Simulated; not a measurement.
# Lu2Al2O6, r2SCAN50: a self-consistent calculation at fixed positions

Program: an electronic-structure code (development build), plane waves with its own PAW datasets. The cell is a known structure type with other elements put in, then strained and with its atoms displaced. It was generated, and needn't be a real material. It carries a charge of +1 e.

## Input

Lengths are in Å, energies in eV and positions fractional. Keys for the starting density, mixing and convergence are left out.

```yaml
crystal:
  lattice:
    - [1.800057, 3.135618, 0.005919]
    - [-1.819411, 3.146792, -0.001495]
    - [0.021195, 0.007301, 10.331886]
  atoms:
    - { symbol: Lu, position: [0.986533, 0.00104, 0.99568] }
    - { symbol: Lu, position: [0.028318, 0.993477, 0.503793] }
    - { symbol: Al, position: [0.328672, 0.288408, 0.256106] }
    - { symbol: Al, position: [0.633702, 0.691998, 0.742729] }
    - { symbol: O, position: [0.004739, 0.020596, 0.249905] }
    - { symbol: O, position: [0.995341, 0.939761, 0.7484] }
    - { symbol: O, position: [0.350166, 0.339861, 0.087335] }
    - { symbol: O, position: [0.701554, 0.630251, 0.569026] }
    - { symbol: O, position: [0.337586, 0.299606, 0.402674] }
    - { symbol: O, position: [0.685953, 0.669186, 0.911804] }
kpoints:
  mp_grid: { grid: [4, 4, 1], shift: [0, 0, 0] }
magnetization:
  spin_polarized: false
scf:
  occupations: { method: gaussian, width: 0.1543 }
hamiltonian:
  pseudopotentials: { kind: paw }
  xc: r2scan50
total_charge: 1
basis:
  ecutwfc: 500
```

## Result

The hybrid ran on the mesh above. Its free energy and density were then corrected to a 6×6×2 mesh, by adding the change that an r2SCAN run showed between the two meshes.

- Free energy: -33981.6871 eV per cell, -3398.1687 eV per atom (its zero depends on the PAW datasets)
- Valence electrons: 91
- k-points at the start of the run: 10
- Spin: not polarised

Electrons near each atom are the smooth valence density's integral over a sphere (radii in Å: Lu 1.40, Al 1.40, O 0.95). The spheres may overlap, only waves up to 11 Å⁻¹ are summed, and the values aren't ionic charges.

| Atom | Electrons |
|---|---|
| Lu 1 | 22.87 |
| Lu 2 | 22.95 |
| Al 3 | 4.62 |
| Al 4 | 3.36 |
| O 5 | 5.65 |
| O 6 | 5.74 |
| O 7 | 5.81 |
| O 8 | 5.90 |
| O 9 | 5.95 |
| O 10 | 5.87 |

Long-wave Fourier components of the smooth valence density, as the integral over the cell of the density times exp(-iG·r), in electrons:

| h k l | d, Å | Re | Im |
|---|---|---|---|
| 0 0 1 | 10.332 | -0.40 | 0.37 |
| 0 0 2 | 5.166 | 39.2 | 1.08 |
| 0 0 3 | 3.444 | -0.57 | 2.81 |
| 0 1 0 | 3.145 | 34.4 | 0.84 |
| 1 1 0 | 3.141 | 33.3 | 0.10 |
| 1 0 0 | 3.128 | 35.1 | -0.70 |
| 0 1 -1 | 3.011 | 11.4 | -0.38 |
| 1 1 1 | 3.006 | 6.81 | 5.93 |
| 0 1 1 | 3.006 | -11.4 | 0.01 |
| 1 1 -1 | 3.004 | -5.29 | 4.05 |
| 1 0 1 | 2.997 | -9.76 | 6.36 |
| 1 0 -1 | 2.990 | 8.87 | 1.97 |
| 0 1 -2 | 2.689 | 20.1 | -0.95 |
| 1 1 2 | 2.686 | 20.4 | -4.96 |

This state isn't known to be the ground state.
